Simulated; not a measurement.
# Mg2Na2As2, PBE: a self-consistent calculation at fixed positions

Program: an electronic-structure code (development build), plane waves with its own PAW datasets. The cell is a known structure type with other elements put in, then strained and with its atoms displaced. It was generated, and needn't be a real material.

## Input

Lengths are in Å, energies in eV and positions fractional. Keys for the starting density, mixing and convergence are left out.

```yaml
crystal:
  lattice:
    - [4.403447, -0.135464, 0.048734]
    - [-0.135464, 4.259591, -0.008907]
    - [0.083067, -0.015181, 7.264508]
  atoms:
    - { symbol: Mg, position: [0.939453, 0.999315, 0.007044] }
    - { symbol: Mg, position: [0.461717, 0.415551, 0.987497] }
    - { symbol: Na, position: [0.446685, 0.925102, 0.702859] }
    - { symbol: Na, position: [0.978854, 0.542307, 0.329519] }
    - { symbol: As, position: [0.522534, 0.968027, 0.219251] }
    - { symbol: As, position: [0.935182, 0.454386, 0.852058] }
kpoints:
  mp_grid: { grid: [4, 4, 3], shift: [0.5, 0.5, 0.5] }
magnetization:
  spin_polarized: false
scf:
  occupations: { method: fermi_dirac }
  lower_state_search: "off"
hamiltonian:
  pseudopotentials: { kind: paw }
  xc: pbe
basis:
  ecutwfc: 420
```

## Result

- Free energy: -16534.3625 eV per cell, -2755.7271 eV per atom (its zero depends on the PAW datasets)
- Energy extrapolated to zero smearing: -16534.3624 eV per cell
- Valence electrons: 68
- k-points at the start of the run: 24
- Spin: not polarised

Electrons near each atom are the smooth valence density's integral over a sphere (radii in Å: Mg 1.40, Na 1.40, As 1.40). The spheres may overlap, only waves up to 11 Å⁻¹ are summed, and the values aren't ionic charges.

| Atom | Electrons |
|---|---|
| Mg 1 | 9.47 |
| Mg 2 | 9.35 |
| Na 3 | 8.25 |
| Na 4 | 8.26 |
| As 5 | 14.18 |
| As 6 | 14.43 |

Long-wave Fourier components of the smooth valence density, as the integral over the cell of the density times exp(-iG·r), in electrons:

| h k l | d, Å | Re | Im |
|---|---|---|---|
| 0 0 1 | 7.263 | 23.0 | -1.64 |
| 1 0 0 | 4.396 | -0.86 | 6.31 |
| 0 1 0 | 4.253 | 0.80 | 0.21 |
| 1 0 1 | 3.799 | 3.72 | 10.6 |
| 1 0 -1 | 3.724 | 1.10 | -1.74 |
| 0 1 -1 | 3.675 | -5.61 | 1.34 |
| 0 1 1 | 3.665 | 1.82 | -15.7 |
| 0 0 2 | 3.632 | -8.35 | 9.14 |
| 1 -1 0 | 3.157 | -19.6 | 1.14 |
| 1 1 0 | 2.966 | -17.2 | -3.35 |
| 1 -1 1 | 2.915 | 11.6 | 2.03 |
| 1 -1 -1 | 2.876 | 8.84 | 0.92 |
| 1 0 2 | 2.831 | 3.12 | 19.3 |
| 1 0 -2 | 2.770 | 12.1 | -19.2 |

This state isn't known to be the ground state.
